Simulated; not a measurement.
# MoPb3, r2SCAN: a self-consistent calculation at fixed positions

Program: an electronic-structure code (development build), plane waves with its own PAW datasets. The cell is a known structure type with other elements put in, at an estimated volume. It was generated, and needn't be a real material.

## Input

Lengths are in Å, energies in eV and positions fractional. Keys for the starting density, mixing and convergence are left out.

```yaml
crystal:
  lattice:
    - [4.780431, 0.0, 0.0]
    - [0.0, 4.780431, 0.0]
    - [0.0, 0.0, 4.780431]
  atoms:
    - { symbol: Mo, position: [0.0, 0.0, 0.0] }
    - { symbol: Pb, position: [0.0, 0.5, 0.5] }
    - { symbol: Pb, position: [0.5, 0.0, 0.5] }
    - { symbol: Pb, position: [0.5, 0.5, 0.0] }
kpoints:
  mp_grid: { grid: [4, 4, 4], shift: [0.5, 0.5, 0.5] }
magnetization:
  spin_polarized: false
scf:
  occupations: { method: cold, width: 0.1201 }
  lower_state_search: "off"
hamiltonian:
  pseudopotentials: { kind: paw }
  xc: r2scan
basis:
  ecutwfc: 500
```

## Result

- Free energy: -40726.2057 eV per cell, -10181.5514 eV per atom (its zero depends on the PAW datasets)
- Energy extrapolated to zero smearing: -40726.1942 eV per cell
- Valence electrons: 56
- k-points at the start of the run: 4
- Spin: not polarised

Electrons near each atom are the smooth valence density's integral over a sphere (radii in Å: Mo 1.40, Pb 1.40). The spheres may overlap, only waves up to 11 Å⁻¹ are summed, and the values aren't ionic charges.

| Atom | Electrons |
|---|---|
| Mo 1 | 12.20 |
| Pb 2 | 12.01 |
| Pb 3 | 12.01 |
| Pb 4 | 12.01 |

Long-wave Fourier components of the smooth valence density, as its integral over the cell times exp(-iG·r), in electrons:

| h k l | d, Å | Re | Im |
|---|---|---|---|
| 0 0 1 | 4.780 | 0.26 | 0.00 |
| 0 1 0 | 4.780 | 0.26 | 0.00 |
| 1 0 0 | 4.780 | 0.26 | 0.00 |
| 0 1 1 | 3.380 | 0.15 | 0.00 |
| 0 1 -1 | 3.380 | 0.15 | 0.00 |
| 1 0 1 | 3.380 | 0.15 | 0.00 |
| 1 0 -1 | 3.380 | 0.15 | 0.00 |
| 1 1 0 | 3.380 | 0.15 | 0.00 |
| 1 -1 0 | 3.380 | 0.15 | 0.00 |
| 1 1 1 | 2.760 | 27.4 | 0.00 |
| 1 1 -1 | 2.760 | 27.4 | 0.00 |
| 1 -1 1 | 2.760 | 27.4 | 0.00 |
| 1 -1 -1 | 2.760 | 27.4 | 0.00 |
| 0 0 2 | 2.390 | 22.8 | 0.00 |

This state isn't known to be the ground state.
